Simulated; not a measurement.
# Pt2Rb2S4, PBE: a self-consistent calculation at fixed positions

Program: an electronic-structure code (development build), plane waves with its own PAW datasets. The cell is a known structure type with other elements put in, then strained and with its atoms displaced. It was generated, and needn't be a real material.

## Input

Lengths are in Å, energies in eV and positions fractional. Keys for the starting density, mixing and convergence are left out.

```yaml
crystal:
  lattice:
    - [3.621041, 6.019735, 0.010326]
    - [3.78021, -6.118217, -0.00773]
    - [2.112373, -0.035952, -5.059979]
  atoms:
    - { symbol: Pt, position: [0.004581, 0.02591, 0.786115] }
    - { symbol: Pt, position: [0.005515, 0.996319, 0.241723] }
    - { symbol: Rb, position: [0.39157, 0.703827, 0.7613] }
    - { symbol: Rb, position: [0.648654, 0.346263, 0.246432] }
    - { symbol: S, position: [0.305192, 0.067024, 0.90462] }
    - { symbol: S, position: [0.945459, 0.718238, 0.582171] }
    - { symbol: S, position: [0.666933, 0.901283, 0.100116] }
    - { symbol: S, position: [0.103871, 0.319613, 0.428528] }
kpoints:
  mp_grid: { grid: [3, 3, 4], shift: [0.0, 0.0, 0.0] }
magnetization:
  spin_polarized: false
scf:
  occupations: { method: fermi_dirac }
  lower_state_search: "off"
hamiltonian:
  pseudopotentials: { kind: paw }
  xc: pbe
basis:
  ecutwfc: 420
```

## Result

- Free energy: -35191.7014 eV per cell, -4398.9627 eV per atom (its zero depends on the PAW datasets)
- Energy extrapolated to zero smearing: -35191.5951 eV per cell
- Valence electrons: 78
- k-points at the start of the run: 19
- Spin: not polarised

Electrons near each atom are the smooth valence density's integral over a sphere (radii in Å: Pt 1.40, Rb 1.40, S 1.32). The spheres may overlap, only waves up to 11 Å⁻¹ are summed, and the values aren't ionic charges.

| Atom | Electrons |
|---|---|
| Pt 1 | 17.29 |
| Pt 2 | 17.18 |
| Rb 3 | 7.47 |
| Rb 4 | 7.44 |
| S 5 | 5.50 |
| S 6 | 5.32 |
| S 7 | 5.36 |
| S 8 | 5.28 |

Long-wave Fourier components of the smooth valence density, as its integral over the cell times exp(-iG·r), in electrons:

| h k l | d, Å | Re | Im |
|---|---|---|---|
| 1 -1 0 | 6.067 | 28.8 | 1.00 |
| 0 1 0 | 6.012 | 30.4 | 0.05 |
| 1 0 0 | 5.894 | 25.8 | -1.45 |
| 0 0 1 | 5.061 | 4.11 | -0.23 |
| 0 1 1 | 4.748 | 2.53 | 1.94 |
| 1 0 1 | 4.679 | 5.35 | 0.01 |
| 1 -1 -1 | 3.892 | 7.75 | 1.38 |
| 1 -1 1 | 3.881 | -2.20 | -0.41 |
| 1 1 1 | 3.530 | 8.76 | -3.13 |
| 1 -2 0 | 3.516 | 30.6 | 3.51 |
| 2 -1 0 | 3.445 | 30.6 | -1.94 |
| 1 1 0 | 3.415 | 23.1 | -4.75 |
| 0 1 -1 | 3.350 | 16.5 | -1.14 |
| 1 0 -1 | 3.333 | -12.5 | 0.81 |

This state isn't known to be the ground state.
